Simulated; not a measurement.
# Ag4Y2, a composed functional: a self-consistent calculation at fixed positions

Program: an electronic-structure code (development build), plane waves with its own PAW datasets. The cell is a known structure type with other elements put in, at an estimated volume, with no exact symmetry. It was generated, and needn't be a real material.

## Input

Lengths are in Å, energies in eV and positions fractional. Keys for the starting density, mixing and convergence are left out.

```yaml
crystal:
  lattice:
    - [4.25806736, -0.00847965, 0.00565377]
    - [2.1443716, -7.62673462, 0.01429817]
    - [-0.0055292, 0.00620227, -4.16039615]
  atoms:
    - { symbol: Ag, position: [0.460356, 0.134774, 0.736239] }
    - { symbol: Ag, position: [0.582088, 0.842742, 0.265548] }
    - { symbol: "Y", position: [0.081838, 0.791189, 0.764292] }
    - { symbol: "Y", position: [0.892566, 0.195375, 0.220826] }
    - { symbol: Ag, position: [0.756838, 0.498588, 0.738206] }
    - { symbol: Ag, position: [0.262988, 0.488744, 0.255607] }
kpoints:
  mp_grid: { grid: [5, 3, 4], shift: [0.0, 0.5, 0.5] }
magnetization:
  spin_polarized: false
scf:
  occupations: { method: gaussian, width: 0.218 }
  lower_state_search: "off"
hamiltonian:
  pseudopotentials: { kind: paw }
  xc: { exchange: { slater: 0.39, rpw86: 0.61 }, correlation: lyp }
basis:
  ecutwfc: 420
```

## Result

- Free energy: -37801.0611 eV per cell, -6300.1768 eV per atom (its zero depends on the PAW datasets)
- Energy extrapolated to zero smearing: -37801.0025 eV per cell
- Valence electrons: 98
- k-points at the start of the run: 30
- Spin: not polarised

Electrons near each atom are the smooth valence density's integral over a sphere (radii in Å: Ag 1.40, Y 1.40). The spheres may overlap, only waves up to 11 Å⁻¹ are summed, and the values aren't ionic charges.

| Atom | Electrons |
|---|---|
| Ag 1 | 18.12 |
| Ag 2 | 18.11 |
| Y 3 | 8.84 |
| Y 4 | 8.84 |
| Ag 5 | 18.07 |
| Ag 6 | 18.07 |

Long-wave Fourier components of the smooth valence density, as the integral over the cell of the density times exp(-iG·r), in electrons:

| h k l | d, Å | Re | Im |
|---|---|---|---|
| 0 1 0 | 7.622 | -8.28 | 0.35 |
| 0 0 1 | 4.160 | -2.53 | 0.08 |
| 1 1 0 | 4.105 | -15.4 | 3.01 |
| 1 0 0 | 4.097 | -16.8 | 4.73 |
| 0 2 0 | 3.811 | 10.7 | 0.33 |
| 0 1 -1 | 3.656 | -9.23 | -1.86 |
| 0 1 1 | 3.647 | 10.2 | 0.38 |
| 1 2 0 | 3.270 | -6.10 | -0.68 |
| 1 -1 0 | 3.257 | -8.94 | 1.21 |
| 1 1 -1 | 2.927 | -2.89 | 0.76 |
| 1 0 -1 | 2.922 | 13.1 | -1.27 |
| 1 1 1 | 2.917 | 9.00 | -0.21 |
| 1 0 1 | 2.917 | -6.80 | 0.34 |
| 0 2 -1 | 2.814 | -20.7 | -3.30 |

This state isn't known to be the ground state.
